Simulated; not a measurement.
# O2Sb4Ba4Mn4, a composed functional: a self-consistent calculation at fixed positions

Program: an electronic-structure code (development build), plane waves with its own PAW datasets. The cell matches entry 7221468 of the Crystallography Open Database, at 0.983 times its volume per atom.

## Input

Lengths are in Å, energies in eV and positions fractional. Keys for the starting density, mixing and convergence are left out.

```yaml
crystal:
  lattice:
    - [4.68366615, 0.0, 0.0]
    - [-2.34183308, 4.05617422, 0.0]
    - [0.0, 0.0, 19.92795535]
  atoms:
    - { symbol: O, position: [0.3333, 0.6667, 0.75] }
    - { symbol: O, position: [0.6666, 0.3333, 0.25] }
    - { symbol: Sb, position: [0.3333, 0.6667, 0.3873] }
    - { symbol: Sb, position: [0.6666, 0.3333, 0.8873] }
    - { symbol: Sb, position: [0.3333, 0.6667, 0.1127] }
    - { symbol: Sb, position: [0.6667, 0.3334, 0.6127] }
    - { symbol: Ba, position: [0.0, 0.0, 0.25] }
    - { symbol: Ba, position: [0.0, 0.0, 0.75] }
    - { symbol: Ba, position: [0.0, 0.0, 0.0] }
    - { symbol: Ba, position: [0.0, 0.0, 0.5] }
    - { symbol: Mn, position: [0.3333, 0.6667, 0.6495] }
    - { symbol: Mn, position: [0.6666, 0.3333, 0.1495] }
    - { symbol: Mn, position: [0.3333, 0.6667, 0.8505] }
    - { symbol: Mn, position: [0.6667, 0.3334, 0.3505] }
kpoints:
  mp_grid: { grid: [5, 5, 1], shift: [0.0, 0.0, 0.5] }
magnetization:
  spin_polarized: false
scf:
  occupations: { method: fermi_dirac }
  lower_state_search: "off"
hamiltonian:
  pseudopotentials: { kind: paw }
  xc: { exchange: { rpbe: 0.12, pbe: 0.88 }, correlation: lda }
basis:
  ecutwfc: 420
```

## Result

- Free energy: -67092.4127 eV per cell, -4792.3152 eV per atom (its zero depends on the PAW datasets)
- Energy extrapolated to zero smearing: -67091.9651 eV per cell
- Valence electrons: 172
- k-points at the start of the run: 13
- Spin: not polarised

Electrons near each atom are the smooth valence density's integral over a sphere (radii in Å: O 0.95, Sb 1.40, Ba 1.40, Mn 1.40). The spheres may overlap, only waves up to 11 Å⁻¹ are summed, and the values aren't ionic charges.

| Atom | Electrons |
|---|---|
| O 1 | 5.65 |
| O 2 | 5.65 |
| Sb 3 | 13.21 |
| Sb 4 | 13.21 |
| Sb 5 | 13.21 |
| Sb 6 | 13.21 |
| Ba 7 | 7.43 |
| Ba 8 | 7.43 |
| Ba 9 | 7.39 |
| Ba 10 | 7.39 |
| Mn 11 | 14.33 |
| Mn 12 | 14.33 |
| Mn 13 | 14.33 |
| Mn 14 | 14.33 |

Long-wave Fourier components of the smooth valence density, as its integral over the cell times exp(-iG·r), in electrons:

| h k l | d, Å | Re | Im |
|---|---|---|---|
| 0 0 2 | 9.964 | -20.5 | 0.00 |
| 0 0 4 | 4.982 | -52.1 | 0.00 |
| 0 1 0 | 4.056 | -30.2 | 0.01 |
| 1 -1 0 | 4.056 | -30.2 | -0.02 |
| 1 0 0 | 4.056 | -30.2 | -0.01 |
| 0 1 1 | 3.975 | -17.9 | 0.00 |
| 0 1 -1 | 3.975 | 17.9 | -0.01 |
| 1 -1 1 | 3.975 | -17.9 | -0.01 |
| 1 -1 -1 | 3.975 | 17.9 | 0.01 |
| 1 0 1 | 3.975 | 17.9 | 0.00 |
| 1 0 -1 | 3.975 | -17.9 | -0.01 |
| 0 1 2 | 3.757 | 8.77 | 0.00 |
| 0 1 -2 | 3.757 | 8.77 | 0.00 |
| 1 -1 2 | 3.757 | 8.77 | 0.00 |

This state isn't known to be the ground state.
